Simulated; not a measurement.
# Zr2Mo4, LDA: a self-consistent calculation at fixed positions

Program: an electronic-structure code (development build), plane waves with its own PAW datasets. The cell matches entry 4031681 of the Crystallography Open Database, at 1.041 times its volume per atom.

## Input

Lengths are in Å, energies in eV and positions fractional. Keys for the starting density, mixing and convergence are left out.

```yaml
crystal:
  lattice:
    - [0.0, 3.85590503, 3.85590503]
    - [3.85590503, 0.0, 3.85590503]
    - [3.85590503, 3.85590503, 0.0]
  atoms:
    - { symbol: Zr, position: [0.0, 0.0, 0.0] }
    - { symbol: Zr, position: [0.25, 0.25, 0.25] }
    - { symbol: Mo, position: [0.625, 0.625, 0.625] }
    - { symbol: Mo, position: [0.125, 0.625, 0.625] }
    - { symbol: Mo, position: [0.625, 0.625, 0.125] }
    - { symbol: Mo, position: [0.625, 0.125, 0.625] }
kpoints:
  mp_grid: { grid: [4, 4, 4], shift: [0.0, 0.0, 0.0] }
magnetization:
  spin_polarized: false
scf:
  occupations: { method: fermi_dirac }
  lower_state_search: "off"
hamiltonian:
  pseudopotentials: { kind: paw }
  xc: lda
basis:
  ecutwfc: 420
```

## Result

- Free energy: -27526.7174 eV per cell, -4587.7862 eV per atom (its zero depends on the PAW datasets)
- Energy extrapolated to zero smearing: -27526.6748 eV per cell
- Valence electrons: 80
- k-points at the start of the run: 8
- Spin: not polarised

Electrons near each atom are the smooth valence density's integral over a sphere (radii in Å: Zr 1.40, Mo 1.40). The spheres may overlap, only waves up to 11 Å⁻¹ are summed, and the values aren't ionic charges.

| Atom | Electrons |
|---|---|
| Zr 1 | 9.93 |
| Zr 2 | 9.93 |
| Mo 3 | 12.75 |
| Mo 4 | 12.75 |
| Mo 5 | 12.75 |
| Mo 6 | 12.75 |

Long-wave Fourier components of the smooth valence density, as its integral over the cell times exp(-iG·r), in electrons:

| h k l | d, Å | Re | Im |
|---|---|---|---|
| 0 1 0 | 4.452 | -6.42 | 6.42 |
| 1 0 0 | 4.452 | -6.42 | 6.42 |
| 0 0 1 | 4.452 | -6.42 | 6.42 |
| 1 1 1 | 4.452 | -6.42 | -6.42 |
| 1 2 1 | 2.727 | 10.4 | 0.00 |
| 1 -1 0 | 2.727 | 10.4 | 0.00 |
| 2 1 1 | 2.727 | 10.4 | 0.00 |
| 0 1 -1 | 2.727 | 10.4 | 0.00 |
| 1 0 -1 | 2.727 | 10.4 | 0.00 |
| 1 1 2 | 2.727 | 10.4 | 0.00 |
| 1 2 0 | 2.325 | 11.9 | 11.9 |
| 2 1 0 | 2.325 | 11.9 | 11.9 |
| 0 2 1 | 2.325 | 11.9 | 11.9 |
| 2 0 1 | 2.325 | 11.9 | 11.9 |

This state isn't known to be the ground state.
